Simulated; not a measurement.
# Ti2S2O2, r2SCAN with spin-orbit coupling: a self-consistent calculation at fixed positions

Program: an electronic-structure code (development build), plane waves with its own PAW datasets. The cell is a known structure type with other elements put in, then strained and with its atoms displaced. It was generated, and needn't be a real material.

## Input

Lengths are in Å, energies in eV and positions fractional. Keys for the starting density, mixing and convergence are left out.

```yaml
crystal:
  lattice:
    - [3.727282, -0.072847, -0.028478]
    - [-0.064966, 3.366077, -0.0128]
    - [-0.060337, -0.030408, 7.932649]
  atoms:
    - { symbol: Ti, position: [0.038259, 0.51603, 0.116502], spin: 1, spin_axis: [-0.00761, -0.00383, 0.99996] }
    - { symbol: Ti, position: [0.4836, 0.996073, 0.849272], spin: 1, spin_axis: [-0.00761, -0.00383, 0.99996] }
    - { symbol: S, position: [0.001443, 0.979718, 0.303422] }
    - { symbol: S, position: [0.465341, 0.493346, 0.700308] }
    - { symbol: O, position: [0.98996, 0.915557, 0.954332] }
    - { symbol: O, position: [0.561955, 0.41549, 0.060001] }
kpoints:
  mp_grid: { grid: [5, 5, 3], shift: [0.5, 0.5, 0.5] }
magnetization:
  noncollinear: true
  spin_orbit: true
scf:
  occupations: { method: fermi_dirac }
hamiltonian:
  pseudopotentials: { kind: paw_fr }
  xc: r2scan
basis:
  ecutwfc: 500
```

## Result

- Free energy: -7961.9717 eV per cell, -1326.9953 eV per atom (its zero depends on the PAW datasets)
- Energy extrapolated to zero smearing: -7961.9671 eV per cell
- Valence electrons: 48
- k-points at the start of the run: 75
- Spin: spinor wavefunctions, with every site's spin moment under 0.01 μB

Electrons near each atom are the smooth valence density's integral over a sphere (radii in Å: Ti 1.40, S 1.32, O 0.95). The spheres may overlap, only waves up to 11 Å⁻¹ are summed, and the values aren't ionic charges.

| Atom | Electrons |
|---|---|
| Ti 1 | 11.90 |
| Ti 2 | 11.66 |
| S 3 | 5.47 |
| S 4 | 5.74 |
| O 5 | 5.80 |
| O 6 | 5.78 |

Long-wave Fourier components of the smooth valence density, as its integral over the cell times exp(-iG·r), in electrons:

| h k l | d, Å | Re | Im |
|---|---|---|---|
| 0 0 1 | 7.932 | 21.9 | 0.98 |
| 0 0 2 | 3.966 | 0.06 | -0.90 |
| 1 0 0 | 3.725 | 0.21 | -1.40 |
| 1 0 -1 | 3.392 | 0.80 | 14.9 |
| 0 1 0 | 3.364 | 0.01 | 1.29 |
| 1 0 1 | 3.352 | 2.07 | -14.0 |
| 0 1 -1 | 3.106 | -0.45 | -7.41 |
| 0 1 1 | 3.088 | -1.82 | 8.67 |
| 1 0 -2 | 2.736 | 3.79 | 7.21 |
| 1 0 2 | 2.694 | 3.37 | -3.42 |
| 0 0 3 | 2.644 | -2.42 | -4.10 |
| 0 1 -2 | 2.576 | 0.07 | -18.6 |
| 0 1 2 | 2.555 | -4.39 | 18.5 |
| 1 -1 0 | 2.546 | -2.69 | -4.66 |

This state isn't known to be the ground state.
